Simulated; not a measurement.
# BaTe, a composed functional: a self-consistent calculation at fixed positions

Program: an electronic-structure code (development build), plane waves with its own PAW datasets. The cell matches entry 9008602 of the Crystallography Open Database, at 1.001 times its volume per atom.

## Input

Lengths are in Å, energies in eV and positions fractional. Keys for the starting density, mixing and convergence are left out.

```yaml
crystal:
  lattice:
    - [0.0, 3.494397, 3.494397]
    - [3.494397, 0.0, 3.494397]
    - [3.494397, 3.494397, 0.0]
  atoms:
    - { symbol: Ba, position: [0.0, 0.0, 0.0] }
    - { symbol: Te, position: [0.5, 0.5, 0.5] }
kpoints:
  mp_grid: { grid: [3, 3, 3], shift: [0, 0, 0] }
magnetization:
  spin_polarized: false
scf:
  occupations: { method: fermi_dirac }
hamiltonian:
  pseudopotentials: { kind: paw }
  xc: { exchange: pbesol, correlation: pbesol, exx: { coeff: 0.284 } }
basis:
  ecutwfc: 420
```

## Result

The hybrid ran on the mesh above. Its free energy and density were then corrected to a 5×5×5 mesh, by adding the change that a PBEsol run showed between the two meshes.

- Free energy: -12829.3666 eV per cell, -6414.6833 eV per atom (its zero depends on the PAW datasets)
- Valence electrons: 26
- k-points at the start of the run: 4
- Spin: not polarised

Electrons near each atom are the smooth valence density's integral over a sphere (radii in Å: Ba 1.40, Te 1.40). The spheres may overlap, only waves up to 11 Å⁻¹ are summed, and the values aren't ionic charges.

| Atom | Electrons |
|---|---|
| Ba 1 | 7.32 |
| Te 2 | 14.21 |

Long-wave Fourier components of the smooth valence density, as its integral over the cell times exp(-iG·r), in electrons:

| h k l | d, Å | Re | Im |
|---|---|---|---|
| 0 0 1 | 4.035 | -6.58 | 0.00 |
| 0 1 0 | 4.035 | -6.58 | 0.00 |
| 1 0 0 | 4.035 | -6.58 | 0.00 |
| 1 1 1 | 4.035 | -6.58 | 0.00 |
| 0 1 1 | 3.494 | 15.0 | 0.00 |
| 1 0 1 | 3.494 | 15.0 | 0.00 |
| 1 1 0 | 3.494 | 15.0 | 0.00 |
| 0 1 -1 | 2.471 | 9.89 | 0.00 |
| 1 0 -1 | 2.471 | 9.89 | 0.00 |
| 1 1 2 | 2.471 | 9.89 | 0.00 |
| 1 2 1 | 2.471 | 9.89 | 0.00 |
| 1 -1 0 | 2.471 | 9.89 | 0.00 |
| 2 1 1 | 2.471 | 9.89 | 0.00 |
| 0 1 2 | 2.107 | -5.03 | 0.00 |

This state isn't known to be the ground state.
